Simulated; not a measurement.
# LiSiC4N4, PBE: a self-consistent calculation at fixed positions

Program: an electronic-structure code (development build), plane waves with its own PAW datasets. The cell is a known structure type with other elements put in, at an estimated volume. It was generated, and needn't be a real material.

## Input

Lengths are in Å, energies in eV and positions fractional. Keys for the starting density, mixing and convergence are left out.

```yaml
crystal:
  lattice:
    - [5.710279, 0.0, 0.0]
    - [0.0, 5.710279, 0.0]
    - [0.0, 0.0, 5.710279]
  atoms:
    - { symbol: Li, position: [0.5, 0.5, 0.5] }
    - { symbol: Si, position: [0.0, 0.0, 0.0] }
    - { symbol: C, position: [0.83314, 0.16686, 0.16686] }
    - { symbol: C, position: [0.16686, 0.16686, 0.83314] }
    - { symbol: C, position: [0.16686, 0.83314, 0.16686] }
    - { symbol: C, position: [0.83314, 0.83314, 0.83314] }
    - { symbol: "N", position: [0.7129, 0.2871, 0.2871] }
    - { symbol: "N", position: [0.2871, 0.2871, 0.7129] }
    - { symbol: "N", position: [0.2871, 0.7129, 0.2871] }
    - { symbol: "N", position: [0.7129, 0.7129, 0.7129] }
kpoints:
  mp_grid: { grid: [3, 3, 3], shift: [0.0, 0.0, 0.0] }
magnetization:
  spin_polarized: false
scf:
  occupations: { method: cold, width: 0.0111 }
  lower_state_search: "off"
hamiltonian:
  pseudopotentials: { kind: paw }
  xc: pbe
basis:
  ecutwfc: 420
```

## Result

- Free energy: -3375.2821 eV per cell, -337.5282 eV per atom (its zero depends on the PAW datasets)
- Energy extrapolated to zero smearing: -3375.2816 eV per cell
- Valence electrons: 43
- k-points at the start of the run: 4
- Spin: not polarised

Electrons near each atom are the smooth valence density's integral over a sphere (radii in Å: Li 1.40, Si 1.40, C 1.06, N 1.02). The spheres may overlap, only waves up to 11 Å⁻¹ are summed, and the values aren't ionic charges.

| Atom | Electrons |
|---|---|
| Li 1 | 2.99 |
| Si 2 | 6.13 |
| C 3 | 4.80 |
| C 4 | 4.80 |
| C 5 | 4.80 |
| C 6 | 4.80 |
| N 7 | 5.17 |
| N 8 | 5.17 |
| N 9 | 5.17 |
| N 10 | 5.17 |

Long-wave Fourier components of the smooth valence density, as its integral over the cell times exp(-iG·r), in electrons:

| h k l | d, Å | Re | Im |
|---|---|---|---|
| 0 0 1 | 5.710 | 2.80 | 0.00 |
| 0 1 0 | 5.710 | 2.80 | 0.00 |
| 1 0 0 | 5.710 | 2.80 | 0.00 |
| 0 1 1 | 4.038 | 7.84 | 0.00 |
| 0 1 -1 | 4.038 | 7.84 | 0.00 |
| 1 0 1 | 4.038 | 7.84 | 0.00 |
| 1 0 -1 | 4.038 | 7.84 | 0.00 |
| 1 1 0 | 4.038 | 7.84 | 0.00 |
| 1 -1 0 | 4.038 | 7.84 | 0.00 |
| 1 1 1 | 3.297 | 0.55 | -19.7 |
| 1 1 -1 | 3.297 | 0.55 | 19.7 |
| 1 -1 1 | 3.297 | 0.55 | 19.7 |
| 1 -1 -1 | 3.297 | 0.55 | -19.7 |
| 0 0 2 | 2.855 | -12.8 | 0.00 |

This state isn't known to be the ground state.
